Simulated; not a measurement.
# Be2C, PBE: a self-consistent calculation at fixed positions

Program: an electronic-structure code (development build), plane waves with its own PAW datasets. The cell is strained, with displaced atoms. It was generated, and needn't be a real material.

## Input

Lengths are in Å, energies in eV and positions fractional. Keys for the starting density, mixing and convergence are left out.

```yaml
crystal:
  lattice:
    - [0.029128, 2.032077, 2.13672]
    - [2.30871, -0.02253, 2.188377]
    - [2.33664, 2.111664, -0.050459]
  atoms:
    - { symbol: Be, position: [0.256363, 0.24768, 0.256634] }
    - { symbol: Be, position: [0.748845, 0.757213, 0.746283] }
    - { symbol: C, position: [0.980234, 0.008481, 0.005294] }
kpoints:
  mp_grid: { grid: [7, 7, 7], shift: [0.5, 0.5, 0.5] }
magnetization:
  spin_polarized: false
scf:
  occupations: { method: fermi_dirac }
  lower_state_search: "off"
hamiltonian:
  pseudopotentials: { kind: paw }
  xc: pbe
basis:
  ecutwfc: 420
```

## Result

- Free energy: -436.9060 eV per cell, -145.6353 eV per atom (its zero depends on the PAW datasets)
- Energy extrapolated to zero smearing: -436.9059 eV per cell
- Valence electrons: 8
- k-points at the start of the run: 172
- Spin: not polarised

Electrons near each atom are the smooth valence density's integral over a sphere (radii in Å: Be 1.31, C 1.06). The spheres may overlap, only waves up to 11 Å⁻¹ are summed, and the values aren't ionic charges.

| Atom | Electrons |
|---|---|
| Be 1 | 3.02 |
| Be 2 | 2.99 |
| C 3 | 4.11 |

Long-wave Fourier components of the smooth valence density, as its integral over the cell times exp(-iG·r), in electrons:

| h k l | d, Å | Re | Im |
|---|---|---|---|
| 0 0 1 | 2.589 | 2.09 | -0.07 |
| 0 1 0 | 2.546 | 2.07 | -0.11 |
| 1 1 1 | 2.505 | 2.01 | 0.08 |
| 1 0 0 | 2.461 | 1.88 | 0.25 |
| 0 1 1 | 2.308 | 1.23 | -0.15 |
| 1 1 0 | 2.186 | 1.16 | 0.14 |
| 1 0 1 | 2.081 | 1.09 | 0.15 |
| 1 2 1 | 1.588 | 0.47 | 0.00 |
| 1 0 -1 | 1.586 | 0.44 | 0.09 |
| 1 1 2 | 1.566 | 0.43 | 0.01 |
| 0 1 -1 | 1.544 | 0.39 | -0.01 |
| 1 -1 0 | 1.526 | 0.33 | 0.08 |
| 2 1 1 | 1.472 | 0.23 | 0.07 |
| 0 1 2 | 1.387 | 0.22 | -0.04 |

This state isn't known to be the ground state.
